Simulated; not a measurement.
# TeAg2Cd3S6, r2SCAN: a self-consistent calculation at fixed positions

Program: an electronic-structure code (development build), plane waves with its own PAW datasets. The cell is a known structure type with other elements put in, then strained and with its atoms displaced. It was generated, and needn't be a real material.

## Input

Lengths are in Å, energies in eV and positions fractional. Keys for the starting density, mixing and convergence are left out.

```yaml
crystal:
  lattice:
    - [2.922362, 5.056422, -0.002378]
    - [-2.920478, 5.055335, 0.003266]
    - [-0.008184, 0.000744, 8.462122]
  atoms:
    - { symbol: Te, position: [0.02794, 0.990157, 0.001734] }
    - { symbol: Ag, position: [0.321094, 0.349778, 0.994109] }
    - { symbol: Ag, position: [0.666821, 0.654163, 0.99593] }
    - { symbol: Cd, position: [0.334987, 0.666337, 0.498508] }
    - { symbol: Cd, position: [0.645548, 0.994164, 0.494943] }
    - { symbol: Cd, position: [0.013247, 0.347296, 0.504314] }
    - { symbol: S, position: [0.655401, 0.666135, 0.313422] }
    - { symbol: S, position: [0.666377, 0.667799, 0.680004] }
    - { symbol: S, position: [0.345618, 0.323617, 0.32156] }
    - { symbol: S, position: [0.339061, 0.320151, 0.687118] }
    - { symbol: S, position: [0.008929, 0.991812, 0.323806] }
    - { symbol: S, position: [0.011963, 0.994641, 0.672487] }
kpoints:
  mp_grid: { grid: [4, 4, 2], shift: [0.5, 0.5, 0.0] }
magnetization:
  spin_polarized: false
scf:
  occupations: { method: fermi_dirac, width: 0.1306 }
  lower_state_search: "off"
hamiltonian:
  pseudopotentials: { kind: paw }
  xc: r2scan
basis:
  ecutwfc: 500
```

## Result

- Free energy: -52439.6768 eV per cell, -4369.9731 eV per atom (its zero depends on the PAW datasets)
- Energy extrapolated to zero smearing: -52439.4532 eV per cell
- Valence electrons: 150
- k-points at the start of the run: 16
- Spin: not polarised

Electrons near each atom are the smooth valence density's integral over a sphere (radii in Å: Te 1.40, Ag 1.40, Cd 1.40, S 1.32). The spheres may overlap, only waves up to 11 Å⁻¹ are summed, and the values aren't ionic charges.

| Atom | Electrons |
|---|---|
| Te 1 | 13.87 |
| Ag 2 | 17.83 |
| Ag 3 | 17.82 |
| Cd 4 | 19.15 |
| Cd 5 | 19.13 |
| Cd 6 | 19.09 |
| S 7 | 5.35 |
| S 8 | 5.38 |
| S 9 | 5.41 |
| S 10 | 5.37 |
| S 11 | 5.33 |
| S 12 | 5.34 |

Long-wave Fourier components of the smooth valence density, as its integral over the cell times exp(-iG·r), in electrons:

| h k l | d, Å | Re | Im |
|---|---|---|---|
| 0 0 1 | 8.462 | -19.7 | 0.67 |
| 1 0 0 | 5.060 | -5.31 | -5.90 |
| 0 1 0 | 5.058 | -6.64 | 2.52 |
| 1 1 0 | 5.056 | -6.62 | -2.39 |
| 1 0 -1 | 4.346 | -1.26 | -0.50 |
| 0 1 1 | 4.345 | -4.24 | -1.70 |
| 1 1 1 | 4.340 | 2.54 | -2.65 |
| 1 1 -1 | 4.340 | 1.46 | -0.28 |
| 1 0 1 | 4.340 | -0.04 | 0.58 |
| 0 1 -1 | 4.338 | -5.99 | 0.92 |
| 0 0 2 | 4.231 | 75.0 | 2.06 |
| 1 0 -2 | 3.248 | -3.48 | -1.47 |
| 0 1 2 | 3.248 | -6.56 | 1.82 |
| 1 1 2 | 3.245 | -7.57 | -2.02 |

This state isn't known to be the ground state.
